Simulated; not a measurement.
# Mn4Ge4Tm4, a composed functional: a self-consistent calculation at fixed positions

Program: an electronic-structure code (development build), plane waves with its own PAW datasets. The cell is a slab in vacuum. It was generated, and needn't be a real material.

## Input

Lengths are in Å, energies in eV and positions fractional. Keys for the starting density, mixing and convergence are left out.

```yaml
crystal:
  lattice:
    - [4.164561, 0.0, 0.0]
    - [0.232447, 7.926926, 0.0]
    - [0.0, 0.0, 23.06669981]
  atoms:
    - { symbol: Mn, position: [0.209154, 0.069298, 0.42802933] }
    - { symbol: Mn, position: [0.828159, 0.543735, 0.47357977] }
    - { symbol: Mn, position: [0.275365, 0.451231, 0.5803547] }
    - { symbol: Mn, position: [0.800748, 0.935343, 0.63150342] }
    - { symbol: Ge, position: [0.230957, 0.35692, 0.45154197] }
    - { symbol: Ge, position: [0.751938, 0.870282, 0.4492538] }
    - { symbol: Ge, position: [0.264938, 0.147664, 0.60986176] }
    - { symbol: Ge, position: [0.713219, 0.62567, 0.59566321] }
    - { symbol: Tm, position: [0.203244, 0.68054, 0.37310929] }
    - { symbol: Tm, position: [0.800331, 0.212876, 0.52423922] }
    - { symbol: Tm, position: [0.278026, 0.832325, 0.5372889] }
    - { symbol: Tm, position: [0.777436, 0.342661, 0.36849658] }
kpoints:
  mp_grid: { grid: [4, 3, 1], shift: [0.5, 0.0, 0.0] }
magnetization:
  spin_polarized: false
scf:
  occupations: { method: fermi_dirac }
  lower_state_search: standard
hamiltonian:
  pseudopotentials: { kind: paw }
  xc: { exchange: r2scan, correlation: pbesol }
efield:
  axis: 3
  dipole_correction: true
basis:
  ecutwfc: 500
```

## Result

- Free energy: -84587.9227 eV per cell, -7048.9936 eV per atom (its zero depends on the PAW datasets)
- Energy extrapolated to zero smearing: -84587.1369 eV per cell
- Valence electrons: 208
- k-points at the start of the run: 6
- Spin: not polarised

Electrons near each atom are the smooth valence density's integral over a sphere (radii in Å: Mn 1.40, Ge 1.40, Tm 1.40). The spheres may overlap, only waves up to 11 Å⁻¹ are summed, and the values aren't ionic charges.

| Atom | Electrons |
|---|---|
| Mn 1 | 14.35 |
| Mn 2 | 14.41 |
| Mn 3 | 14.30 |
| Mn 4 | 14.06 |
| Ge 5 | 13.40 |
| Ge 6 | 13.05 |
| Ge 7 | 12.97 |
| Ge 8 | 13.03 |
| Tm 9 | 20.82 |
| Tm 10 | 20.93 |
| Tm 11 | 20.88 |
| Tm 12 | 20.91 |

Long-wave Fourier components of the smooth valence density, as its integral over the cell times exp(-iG·r), in electrons:

| h k l | d, Å | Re | Im |
|---|---|---|---|
| 0 0 1 | 23.067 | -176 | -6.91 |
| 0 0 2 | 11.533 | 97.7 | 6.85 |
| 0 1 0 | 7.927 | -7.19 | -3.52 |
| 0 0 3 | 7.689 | -14.6 | 0.78 |
| 0 1 1 | 7.497 | 1.74 | 21.0 |
| 0 1 -1 | 7.497 | 7.79 | -13.5 |
| 0 1 2 | 6.533 | 5.31 | -24.9 |
| 0 1 -2 | 6.533 | -3.46 | 16.4 |
| 0 0 4 | 5.767 | -36.2 | -9.88 |
| 0 1 3 | 5.519 | -10.1 | 12.2 |
| 0 1 -3 | 5.519 | -2.52 | -2.93 |
| 0 1 4 | 4.663 | 10.9 | 7.50 |
| 0 1 -4 | 4.663 | 5.95 | -16.4 |
| 0 0 5 | 4.613 | 41.8 | 12.9 |

This state isn't known to be the ground state.
